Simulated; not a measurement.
# Bi2As2O8, PBE: a self-consistent calculation at fixed positions

Program: an electronic-structure code (development build), plane waves with its own PAW datasets. The cell is a slab in vacuum. It was generated, and needn't be a real material.

## Input

Lengths are in Å, energies in eV and positions fractional. Keys for the starting density, mixing and convergence are left out.

```yaml
crystal:
  lattice:
    - [5.215078, 0.0, 0.0]
    - [-2.193139, 6.539559, 0.0]
    - [0.0, 0.0, 19.44543033]
  atoms:
    - { symbol: Bi, position: [0.520753, 0.046688, 0.41100247] }
    - { symbol: Bi, position: [0.388962, 0.794057, 0.58899753] }
    - { symbol: As, position: [0.110997, 0.212834, 0.52695253] }
    - { symbol: As, position: [0.799874, 0.63337, 0.46967266] }
    - { symbol: O, position: [0.26464, 0.129353, 0.58329266] }
    - { symbol: O, position: [0.617179, 0.564456, 0.54128461] }
    - { symbol: O, position: [0.789702, 0.024918, 0.51183174] }
    - { symbol: O, position: [0.856003, 0.412423, 0.43610786] }
    - { symbol: O, position: [0.634334, 0.712171, 0.4126874] }
    - { symbol: O, position: [0.278093, 0.273353, 0.45916102] }
    - { symbol: O, position: [0.102514, 0.814066, 0.48698739] }
    - { symbol: O, position: [0.041369, 0.409248, 0.56016679] }
kpoints:
  mp_grid: { grid: [4, 3, 1], shift: [0.5, 0.5, 0.0] }
magnetization:
  spin_polarized: false
scf:
  occupations: { method: fermi_dirac }
hamiltonian:
  pseudopotentials: { kind: paw }
  xc: pbe
basis:
  ecutwfc: 420
efield:
  axis: 3
  dipole_correction: true
```

## Result

- Free energy: -39033.9301 eV per cell, -3252.8275 eV per atom (its zero depends on the PAW datasets)
- Energy extrapolated to zero smearing: -39033.9250 eV per cell
- Valence electrons: 108
- k-points at the start of the run: 6
- Spin: not polarised

Electrons near each atom are the smooth valence density's integral over a sphere (radii in Å: Bi 1.40, As 1.40, O 0.95). The spheres may overlap, only waves up to 11 Å⁻¹ are summed, and the values aren't ionic charges.

| Atom | Electrons |
|---|---|
| Bi 1 | 12.37 |
| Bi 2 | 12.35 |
| As 3 | 17.71 |
| As 4 | 16.90 |
| O 5 | 5.86 |
| O 6 | 5.71 |
| O 7 | 5.65 |
| O 8 | 5.62 |
| O 9 | 5.81 |
| O 10 | 5.86 |
| O 11 | 5.70 |
| O 12 | 5.74 |

Long-wave Fourier components of the smooth valence density, as its integral over the cell times exp(-iG·r), in electrons:

| h k l | d, Å | Re | Im |
|---|---|---|---|
| 0 0 1 | 19.445 | -98.9 | -0.60 |
| 0 0 2 | 9.723 | 74.6 | 0.95 |
| 0 1 0 | 6.540 | 3.82 | 1.37 |
| 0 0 3 | 6.482 | -43.5 | -0.93 |
| 0 1 1 | 6.198 | -2.65 | -0.64 |
| 0 1 -1 | 6.198 | -1.72 | -0.16 |
| 0 1 2 | 5.426 | -2.03 | -2.07 |
| 0 1 -2 | 5.426 | -1.56 | -1.83 |
| 1 0 0 | 4.944 | -1.09 | -0.07 |
| 0 0 4 | 4.861 | 14.6 | 0.57 |
| 1 0 1 | 4.792 | 10.3 | 2.78 |
| 1 0 -1 | 4.792 | -14.0 | -4.08 |
| 1 -1 0 | 4.734 | 5.52 | -0.12 |
| 0 1 3 | 4.604 | 8.45 | 5.66 |

This state isn't known to be the ground state.
